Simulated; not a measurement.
# Cu2S2Ge2, B3LYP: a self-consistent calculation at fixed positions

Program: an electronic-structure code (development build), plane waves with its own PAW datasets. The cell is a known structure type with other elements put in, at an estimated volume. It was generated, and needn't be a real material.

## Input

Lengths are in Å, energies in eV and positions fractional. Keys for the starting density, mixing and convergence are left out.

```yaml
crystal:
  lattice:
    - [3.539482, 0.0, 0.0]
    - [0.0, 3.539482, 0.0]
    - [0.0, 0.0, 7.899368]
  atoms:
    - { symbol: Cu, position: [0.0, 0.5, 0.263], spin: 0.7 }
    - { symbol: Cu, position: [0.5, 0.0, 0.737], spin: 0.7 }
    - { symbol: S, position: [0.0, 0.5, 0.62] }
    - { symbol: S, position: [0.5, 0.0, 0.38] }
    - { symbol: Ge, position: [0.0, 0.0, 0.0] }
    - { symbol: Ge, position: [0.5, 0.5, 0.0] }
  symmetry: { detect: false, time_reversal: true }
kpoints:
  mp_grid: { grid: [3, 3, 1], shift: [0, 0, 0] }
magnetization:
  spin_polarized: true
scf:
  occupations: { method: gaussian, width: 0.0185 }
hamiltonian:
  pseudopotentials: { kind: paw }
  xc: b3lyp
basis:
  ecutwfc: 420
```

## Result

The hybrid ran on the mesh above. Its free energy and density were then corrected to a 5×5×3 mesh, by adding the change that a BLYP run showed between the two meshes.

- Free energy: -23682.7651 eV per cell, -3947.1275 eV per atom (its zero depends on the PAW datasets)
- Valence electrons: 78
- k-points at the start of the run: 5
- Spin: collinear
- Total spin moment of the cell: about 0.7 μB

Electrons near each atom are the smooth valence density's integral over a sphere (radii in Å: Cu 1.40, S 1.32, Ge 1.40). The spheres may overlap, only waves up to 11 Å⁻¹ are summed, and the values aren't ionic charges. The spin moments are the program's own, from other spheres that don't overlap.

| Atom | Electrons | Spin moment, μB |
|---|---|---|
| Cu 1 | 18.33 | 0.11 |
| Cu 2 | 18.33 | 0.11 |
| S 3 | 5.08 | 0.72 |
| S 4 | 5.08 | 0.72 |
| Ge 5 | 13.11 | 0.01 |
| Ge 6 | 13.11 | 0.01 |

Long-wave Fourier components of the smooth valence density, as its integral over the cell times exp(-iG·r), in electrons:

| h k l | d, Å | Re | Im |
|---|---|---|---|
| 0 0 1 | 7.899 | 15.4 | 0.00 |
| 0 0 2 | 3.950 | -9.32 | 0.00 |
| 0 1 1 | 3.230 | 0.00 | 26.0 |
| 0 1 -1 | 3.230 | 0.00 | -26.0 |
| 1 0 1 | 3.230 | 0.00 | -26.0 |
| 1 0 -1 | 3.230 | 0.00 | 26.0 |
| 0 1 2 | 2.636 | 0.00 | -0.34 |
| 0 1 -2 | 2.636 | 0.00 | 0.34 |
| 1 0 2 | 2.636 | 0.00 | 0.34 |
| 1 0 -2 | 2.636 | 0.00 | -0.34 |
| 0 0 3 | 2.633 | 27.2 | 0.00 |
| 1 1 0 | 2.503 | -12.9 | 0.00 |
| 1 -1 0 | 2.503 | -12.9 | 0.00 |
| 1 1 1 | 2.386 | 20.9 | 0.00 |

This state isn't known to be the ground state.
